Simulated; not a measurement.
# IrY, a composed functional: a self-consistent calculation at fixed positions

Program: an electronic-structure code (development build), plane waves with its own PAW datasets. The cell matches entry 1523282 of the Crystallography Open Database, at 1.029 times its volume per atom.

## Input

Lengths are in Å, energies in eV and positions fractional. Keys for the starting density, mixing and convergence are left out.

```yaml
crystal:
  lattice:
    - [3.43221788, 0.0, 0.0]
    - [0.0, 3.43221788, 0.0]
    - [0.0, 0.0, 3.43221788]
  atoms:
    - { symbol: Ir, position: [0.0, 0.0, 0.0] }
    - { symbol: "Y", position: [0.5, 0.5, 0.5] }
kpoints:
  mp_grid: { grid: [5, 5, 5], shift: [0.5, 0.5, 0.5] }
magnetization:
  spin_polarized: false
scf:
  occupations: { method: fermi_dirac }
  lower_state_search: "off"
hamiltonian:
  pseudopotentials: { kind: paw }
  xc: { exchange: rpbe, correlation: pbe }
basis:
  ecutwfc: 420
```

## Result

- Free energy: -15805.5600 eV per cell, -7902.7800 eV per atom (its zero depends on the PAW datasets)
- Energy extrapolated to zero smearing: -15805.5124 eV per cell
- Valence electrons: 28
- k-points at the start of the run: 10
- Spin: not polarised

Electrons near each atom are the smooth valence density's integral over a sphere (radii in Å: Ir 1.40, Y 1.40). The spheres may overlap, only waves up to 11 Å⁻¹ are summed, and the values aren't ionic charges.

| Atom | Electrons |
|---|---|
| Ir 1 | 15.90 |
| Y 2 | 9.04 |

Long-wave Fourier components of the smooth valence density, as its integral over the cell times exp(-iG·r), in electrons:

| h k l | d, Å | Re | Im |
|---|---|---|---|
| 0 0 1 | 3.432 | 5.18 | 0.00 |
| 0 1 0 | 3.432 | 5.18 | 0.00 |
| 1 0 0 | 3.432 | 5.18 | 0.00 |
| 0 1 1 | 2.427 | 11.7 | 0.00 |
| 0 1 -1 | 2.427 | 11.7 | 0.00 |
| 1 0 1 | 2.427 | 11.7 | 0.00 |
| 1 0 -1 | 2.427 | 11.7 | 0.00 |
| 1 1 0 | 2.427 | 11.7 | 0.00 |
| 1 -1 0 | 2.427 | 11.7 | 0.00 |
| 1 1 1 | 1.982 | 2.71 | 0.00 |
| 1 1 -1 | 1.982 | 2.71 | 0.00 |
| 1 -1 1 | 1.982 | 2.71 | 0.00 |
| 1 -1 -1 | 1.982 | 2.71 | 0.00 |
| 0 0 2 | 1.716 | 6.02 | 0.00 |

This state isn't known to be the ground state.
